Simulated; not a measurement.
# In2Ti6, r2SCAN: a self-consistent calculation at fixed positions

Program: an electronic-structure code (development build), plane waves with its own PAW datasets. The cell is a known structure type with other elements put in, at an estimated volume. It was generated, and needn't be a real material.

## Input

Lengths are in Å, energies in eV and positions fractional. Keys for the starting density, mixing and convergence are left out.

```yaml
crystal:
  lattice:
    - [5.134156, 0.0, 0.0]
    - [0.0, 5.134156, 0.0]
    - [0.0, 0.0, 5.134156]
  atoms:
    - { symbol: In, position: [0.0, 0.0, 0.0] }
    - { symbol: In, position: [0.5, 0.5, 0.5] }
    - { symbol: Ti, position: [0.0, 0.5, 0.25] }
    - { symbol: Ti, position: [0.0, 0.5, 0.75] }
    - { symbol: Ti, position: [0.25, 0.0, 0.5] }
    - { symbol: Ti, position: [0.75, 0.0, 0.5] }
    - { symbol: Ti, position: [0.5, 0.75, 0.0] }
    - { symbol: Ti, position: [0.5, 0.25, 0.0] }
kpoints:
  mp_grid: { grid: [4, 4, 4], shift: [0.5, 0.5, 0.5] }
magnetization:
  spin_polarized: false
scf:
  occupations: { method: methfessel_paxton, width: 0.0767 }
  lower_state_search: "off"
hamiltonian:
  pseudopotentials: { kind: paw }
  xc: r2scan
basis:
  ecutwfc: 500
```

## Result

- Free energy: -26251.1315 eV per cell, -3281.3914 eV per atom (its zero depends on the PAW datasets)
- Energy extrapolated to zero smearing: -26251.1315 eV per cell
- Valence electrons: 98
- k-points at the start of the run: 4
- Spin: not polarised

Electrons near each atom are the smooth valence density's integral over a sphere (radii in Å: In 1.40, Ti 1.40). The spheres may overlap, only waves up to 11 Å⁻¹ are summed, and the values aren't ionic charges.

| Atom | Electrons |
|---|---|
| In 1 | 11.94 |
| In 2 | 11.94 |
| Ti 3 | 10.98 |
| Ti 4 | 10.98 |
| Ti 5 | 10.98 |
| Ti 6 | 10.98 |
| Ti 7 | 10.98 |
| Ti 8 | 10.98 |

Long-wave Fourier components of the smooth valence density, as the integral over the cell of the density times exp(-iG·r), in electrons:

| h k l | d, Å | Re | Im |
|---|---|---|---|
| 0 1 1 | 3.630 | 0.88 | 0.00 |
| 0 1 -1 | 3.630 | 0.88 | 0.00 |
| 1 0 1 | 3.630 | 0.88 | 0.00 |
| 1 0 -1 | 3.630 | 0.88 | 0.00 |
| 1 1 0 | 3.630 | 0.88 | 0.00 |
| 1 -1 0 | 3.630 | 0.88 | 0.00 |
| 0 0 2 | 2.567 | 25.9 | 0.00 |
| 0 2 0 | 2.567 | 25.9 | 0.00 |
| 2 0 0 | 2.567 | 25.9 | 0.00 |
| 0 1 2 | 2.296 | 22.5 | 0.00 |
| 0 1 -2 | 2.296 | 22.5 | 0.00 |
| 0 2 1 | 2.296 | -22.5 | 0.00 |
| 0 2 -1 | 2.296 | -22.5 | 0.00 |
| 1 0 2 | 2.296 | -22.5 | 0.00 |

This state isn't known to be the ground state.
